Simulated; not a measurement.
# CsF, r2SCAN: a self-consistent calculation at fixed positions

Program: an electronic-structure code (development build), plane waves with its own PAW datasets. The system is an isolated atom, molecule or cluster in a periodic box.

## Input

Lengths are in Å, energies in eV and positions fractional. Keys for the starting density, mixing and convergence are left out.

```yaml
crystal:
  lattice:
    - [11.141085, 0.0, 0.0]
    - [0.0, 11.983961, 0.0]
    - [0.0, 0.0, 12.590354]
  atoms:
    - { symbol: Cs, position: [0.255943, 0.500456, 0.511605] }
    - { symbol: F, position: [0.043994, 0.507898, 0.754655] }
kpoints:
  mp_grid: { grid: [1, 1, 1], shift: [0.0, 0.0, 0.0] }
magnetization:
  spin_polarized: false
scf:
  occupations: { method: cold, width: 0.0274 }
  lower_state_search: "off"
hamiltonian:
  pseudopotentials: { kind: paw }
  xc: r2scan
basis:
  ecutwfc: 500
```

## Result

- Free energy: -6494.8913 eV per cell, -3247.4456 eV per atom (its zero depends on the PAW datasets)
- Energy extrapolated to zero smearing: -6494.8913 eV per cell
- Valence electrons: 16
- k-points at the start of the run: 1
- Spin: not polarised

Electrons near each atom are the smooth valence density's integral over a sphere (radii in Å: Cs 1.40, F 0.96). The spheres may overlap, only waves up to 11 Å⁻¹ are summed, and the values aren't ionic charges.

| Atom | Electrons |
|---|---|
| Cs 1 | 6.65 |
| F 2 | 6.62 |

Long-wave Fourier components of the smooth valence density, as its integral over the cell times exp(-iG·r), in electrons:

| h k l | d, Å | Re | Im |
|---|---|---|---|
| 0 0 1 | 12.590 | -7.42 | 8.28 |
| 0 1 0 | 11.984 | -15.3 | 0.40 |
| 1 0 0 | 11.141 | 7.10 | -9.64 |
| 0 1 1 | 8.680 | 6.61 | -8.05 |
| 0 1 -1 | 8.680 | 7.36 | 8.03 |
| 1 0 1 | 8.344 | 3.04 | 14.3 |
| 1 0 -1 | 8.344 | -2.10 | -0.17 |
| 1 1 0 | 8.160 | -6.80 | 9.51 |
| 1 -1 0 | 8.160 | -7.04 | 8.80 |
| 1 1 1 | 6.847 | -3.30 | -13.6 |
| 1 1 -1 | 6.847 | 2.36 | 0.30 |
| 1 -1 1 | 6.847 | -2.57 | -13.8 |
| 1 -1 -1 | 6.847 | 1.70 | 0.48 |
| 0 0 2 | 6.295 | -0.80 | -0.52 |

This state isn't known to be the ground state.
